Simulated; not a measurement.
# CdHo, a composed functional: a self-consistent calculation at fixed positions

Program: an electronic-structure code (development build), plane waves with its own PAW datasets. The cell is a known structure type with other elements put in, at an estimated volume. It was generated, and needn't be a real material.

## Input

Lengths are in Å, energies in eV and positions fractional. Keys for the starting density, mixing and convergence are left out.

```yaml
crystal:
  lattice:
    - [3.623022, 0.0, 0.0]
    - [0.0, 3.623022, 0.0]
    - [0.0, 0.0, 3.623022]
  atoms:
    - { symbol: Cd, position: [0.5, 0.5, 0.5] }
    - { symbol: Ho, position: [0.0, 0.0, 0.0] }
kpoints:
  mp_grid: { grid: [5, 5, 5], shift: [0.0, 0.0, 0.0] }
magnetization:
  spin_polarized: false
scf:
  occupations: { method: fermi_dirac }
  lower_state_search: "off"
hamiltonian:
  pseudopotentials: { kind: paw }
  xc: { exchange: rpbe, correlation: pbe }
basis:
  ecutwfc: 420
```

## Result

- Free energy: -19591.7308 eV per cell, -9795.8654 eV per atom (its zero depends on the PAW datasets)
- Energy extrapolated to zero smearing: -19591.3976 eV per cell
- Valence electrons: 41
- k-points at the start of the run: 10
- Spin: not polarised

Electrons near each atom are the smooth valence density's integral over a sphere (radii in Å: Cd 1.40, Ho 1.40). The spheres may overlap, only waves up to 11 Å⁻¹ are summed, and the values aren't ionic charges.

| Atom | Electrons |
|---|---|
| Cd 1 | 18.93 |
| Ho 2 | 18.99 |

Long-wave Fourier components of the smooth valence density, as its integral over the cell times exp(-iG·r), in electrons:

| h k l | d, Å | Re | Im |
|---|---|---|---|
| 0 0 1 | 3.623 | 0.13 | 0.00 |
| 0 1 0 | 3.623 | 0.13 | 0.00 |
| 1 0 0 | 3.623 | 0.13 | 0.00 |
| 0 1 1 | 2.562 | 24.0 | 0.00 |
| 0 1 -1 | 2.562 | 24.0 | 0.00 |
| 1 0 1 | 2.562 | 24.0 | 0.00 |
| 1 0 -1 | 2.562 | 24.0 | 0.00 |
| 1 1 0 | 2.562 | 24.0 | 0.00 |
| 1 -1 0 | 2.562 | 24.0 | 0.00 |
| 1 1 1 | 2.092 | 0.38 | 0.00 |
| 1 1 -1 | 2.092 | 0.38 | 0.00 |
| 1 -1 1 | 2.092 | 0.38 | 0.00 |
| 1 -1 -1 | 2.092 | 0.38 | 0.00 |
| 0 0 2 | 1.812 | 16.3 | 0.00 |

This state isn't known to be the ground state.
